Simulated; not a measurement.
# H2Cl2, PBE: a self-consistent calculation at fixed positions

Program: an electronic-structure code (development build), plane waves with its own PAW datasets. The cell is a known structure type with other elements put in, at an estimated volume. It was generated, and needn't be a real material.

## Input

Lengths are in Å, energies in eV and positions fractional. Keys for the starting density, mixing and convergence are left out.

```yaml
crystal:
  lattice:
    - [-2.633645, 0.0, 2.962851]
    - [0.0, -5.435766, 0.0]
    - [2.633645, 0.0, 2.962851]
  atoms:
    - { symbol: H, position: [0.925, 0.821, 0.075] }
    - { symbol: H, position: [0.075, 0.321, 0.925] }
    - { symbol: Cl, position: [0.75, 0.0, 0.25] }
    - { symbol: Cl, position: [0.25, 0.5, 0.75] }
kpoints:
  mp_grid: { grid: [5, 4, 5], shift: [0.5, 0.5, 0.5] }
magnetization:
  spin_polarized: false
scf:
  occupations: { method: fermi_dirac }
  lower_state_search: "off"
hamiltonian:
  pseudopotentials: { kind: paw }
  xc: pbe
basis:
  ecutwfc: 420
```

## Result

- Free energy: -2192.6967 eV per cell, -548.1742 eV per atom (its zero depends on the PAW datasets)
- Energy extrapolated to zero smearing: -2192.6967 eV per cell
- Valence electrons: 16
- k-points at the start of the run: 18
- Spin: not polarised

Electrons near each atom are the smooth valence density's integral over a sphere (radii in Å: H 0.66, Cl 1.28). The spheres may overlap, only waves up to 11 Å⁻¹ are summed, and the values aren't ionic charges.

| Atom | Electrons |
|---|---|
| H 1 | 0.70 |
| H 2 | 0.70 |
| Cl 3 | 6.29 |
| Cl 4 | 6.29 |

Long-wave Fourier components of the smooth valence density, as its integral over the cell times exp(-iG·r), in electrons:

| h k l | d, Å | Re | Im |
|---|---|---|---|
| 0 0 1 | 3.937 | 1.20 | 0.00 |
| 1 0 0 | 3.937 | 1.20 | 0.00 |
| 0 1 1 | 3.188 | 0.52 | -7.80 |
| 0 1 -1 | 3.188 | -0.52 | 7.80 |
| 1 1 0 | 3.188 | -0.52 | 7.80 |
| 1 -1 0 | 3.188 | 0.52 | 7.80 |
| 1 0 1 | 2.963 | 7.71 | 0.00 |
| 0 2 0 | 2.718 | 5.49 | 0.91 |
| 1 0 -1 | 2.634 | -5.18 | 0.00 |
| 1 1 -1 | 2.370 | -0.48 | 0.44 |
| 1 -1 -1 | 2.370 | 0.48 | 0.44 |
| 0 2 1 | 2.237 | -0.39 | 0.44 |
| 0 2 -1 | 2.237 | -0.39 | 0.44 |
| 1 2 0 | 2.237 | -0.39 | 0.44 |

This state isn't known to be the ground state.
